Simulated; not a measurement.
# Se4CrNb2, a composed functional: a self-consistent calculation at fixed positions

Program: an electronic-structure code (development build), plane waves with its own PAW datasets. The cell is strained, with displaced atoms. It was generated, and needn't be a real material.

## Input

Lengths are in Å, energies in eV and positions fractional. Keys for the starting density, mixing and convergence are left out.

```yaml
crystal:
  lattice:
    - [0.016778, 3.425121, -0.013689]
    - [4.000733, -1.715013, 5.480937]
    - [3.124842, 0.036265, -5.515591]
  atoms:
    - { symbol: Se, position: [0.620601, 0.273985, 0.979015] }
    - { symbol: Se, position: [0.358325, 0.728874, 0.018318] }
    - { symbol: Cr, position: [0.976647, 0.997328, 0.998441] }
    - { symbol: Se, position: [0.905059, 0.805767, 0.548057] }
    - { symbol: Se, position: [0.094959, 0.206604, 0.436437] }
    - { symbol: Nb, position: [0.248524, 0.523147, 0.320622] }
    - { symbol: Nb, position: [0.748455, 0.49083, 0.692349] }
kpoints:
  mp_grid: { grid: [4, 2, 2], shift: [0, 0, 0] }
magnetization:
  spin_polarized: false
scf:
  occupations: { method: fermi_dirac, width: 0.0663 }
hamiltonian:
  pseudopotentials: { kind: paw }
  xc: { preset: r2scan0, exx: 0.253 }
basis:
  ecutwfc: 500
```

## Result

The hybrid ran on the mesh above. Its free energy and density were then corrected to a 5×3×3 mesh, by adding the change that an r2SCAN run showed between the two meshes.

- Free energy: -34420.4964 eV per cell, -4917.2138 eV per atom (its zero depends on the PAW datasets)
- Valence electrons: 104
- k-points at the start of the run: 12
- Spin: not polarised

Electrons near each atom are the smooth valence density's integral over a sphere (radii in Å: Se 1.40, Cr 1.40, Nb 1.40). The spheres may overlap, only waves up to 11 Å⁻¹ are summed, and the values aren't ionic charges.

| Atom | Electrons |
|---|---|
| Se 1 | 15.24 |
| Se 2 | 15.30 |
| Cr 3 | 13.30 |
| Se 4 | 15.30 |
| Se 5 | 15.30 |
| Nb 6 | 11.37 |
| Nb 7 | 11.34 |

Long-wave Fourier components of the smooth valence density, as its integral over the cell times exp(-iG·r), in electrons:

| h k l | d, Å | Re | Im |
|---|---|---|---|
| 0 1 0 | 6.186 | -4.32 | 0.85 |
| 0 0 1 | 5.780 | 5.45 | -0.59 |
| 0 1 -1 | 5.497 | 12.2 | 0.10 |
| 0 1 1 | 3.557 | 2.84 | -0.52 |
| 0 2 -1 | 3.361 | 7.74 | -1.86 |
| 1 0 0 | 3.305 | 13.2 | 0.42 |
| 1 -1 0 | 3.297 | 11.9 | 0.82 |
| 0 1 -2 | 3.163 | 3.28 | 1.78 |
| 0 2 0 | 3.093 | -16.3 | 0.92 |
| 1 -1 1 | 3.026 | -0.80 | -0.51 |
| 1 0 -1 | 2.998 | -3.81 | 1.78 |
| 0 0 2 | 2.890 | 37.1 | 2.83 |
| 1 0 1 | 2.755 | -38.1 | -0.39 |
| 0 2 -2 | 2.749 | -38.8 | 4.38 |

This state isn't known to be the ground state.
